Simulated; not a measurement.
# Al2W2O8, PBE: a self-consistent calculation at fixed positions

Program: an electronic-structure code (development build), plane waves with its own PAW datasets. The cell is disordered. It was generated, and needn't be a real material.

## Input

Lengths are in Å, energies in eV and positions fractional. Keys for the starting density, mixing and convergence are left out.

```yaml
crystal:
  lattice:
    - [4.718852, 0.456297, -0.161305]
    - [0.147422, 4.791287, 1.154973]
    - [1.390407, -0.139767, 5.357521]
  atoms:
    - { symbol: Al, position: [0.288693, 0.326636, 0.642516] }
    - { symbol: Al, position: [0.128891, 0.8286, 0.567696] }
    - { symbol: W, position: [0.585699, 0.681122, 0.810729] }
    - { symbol: W, position: [0.007675, 0.58269, 0.164877] }
    - { symbol: O, position: [0.495766, 0.204184, 0.965816] }
    - { symbol: O, position: [0.2071, 0.013901, 0.966949] }
    - { symbol: O, position: [0.883645, 0.018785, 0.862481] }
    - { symbol: O, position: [0.8618, 0.33168, 0.583533] }
    - { symbol: O, position: [0.719591, 0.037111, 0.173077] }
    - { symbol: O, position: [0.235505, 0.12558, 0.238482] }
    - { symbol: O, position: [0.670058, 0.11851, 0.471791] }
    - { symbol: O, position: [0.456005, 0.609305, 0.312993] }
kpoints:
  mp_grid: { grid: [4, 4, 4], shift: [0.5, 0.5, 0.5] }
magnetization:
  spin_polarized: false
scf:
  occupations: { method: fermi_dirac }
  lower_state_search: "off"
hamiltonian:
  pseudopotentials: { kind: paw }
  xc: pbe
basis:
  ecutwfc: 420
```

## Result

- Free energy: -26356.6434 eV per cell, -2196.3870 eV per atom (its zero depends on the PAW datasets)
- Energy extrapolated to zero smearing: -26356.5376 eV per cell
- Valence electrons: 82
- k-points at the start of the run: 32
- Spin: not polarised

Electrons near each atom are the smooth valence density's integral over a sphere (radii in Å: Al 1.40, W 1.40, O 0.95). The spheres may overlap, only waves up to 11 Å⁻¹ are summed, and the values aren't ionic charges.

| Atom | Electrons |
|---|---|
| Al 1 | 2.45 |
| Al 2 | 2.37 |
| W 3 | 12.07 |
| W 4 | 11.87 |
| O 5 | 5.53 |
| O 6 | 5.56 |
| O 7 | 5.56 |
| O 8 | 5.53 |
| O 9 | 5.42 |
| O 10 | 5.53 |
| O 11 | 5.49 |
| O 12 | 5.52 |

Long-wave Fourier components of the smooth valence density, as its integral over the cell times exp(-iG·r), in electrons:

| h k l | d, Å | Re | Im |
|---|---|---|---|
| 0 0 1 | 5.309 | 11.8 | -4.27 |
| 0 1 0 | 4.808 | 4.36 | -1.04 |
| 1 0 0 | 4.621 | -2.64 | 7.70 |
| 0 1 1 | 3.959 | 4.01 | 6.76 |
| 1 0 1 | 3.882 | -6.98 | -11.0 |
| 1 1 0 | 3.461 | -0.06 | -1.18 |
| 1 1 1 | 3.370 | 4.09 | 9.41 |
| 0 1 -1 | 3.267 | 7.78 | 2.51 |
| 1 -1 0 | 3.216 | -1.26 | 2.63 |
| 1 0 -1 | 3.190 | 8.64 | -0.39 |
| 1 -1 1 | 2.761 | 3.94 | -0.24 |
| 1 -1 -1 | 2.740 | 9.83 | -14.0 |
| 0 0 2 | 2.654 | -4.35 | 2.81 |
| 1 1 -1 | 2.583 | -12.7 | -3.37 |

This state isn't known to be the ground state.
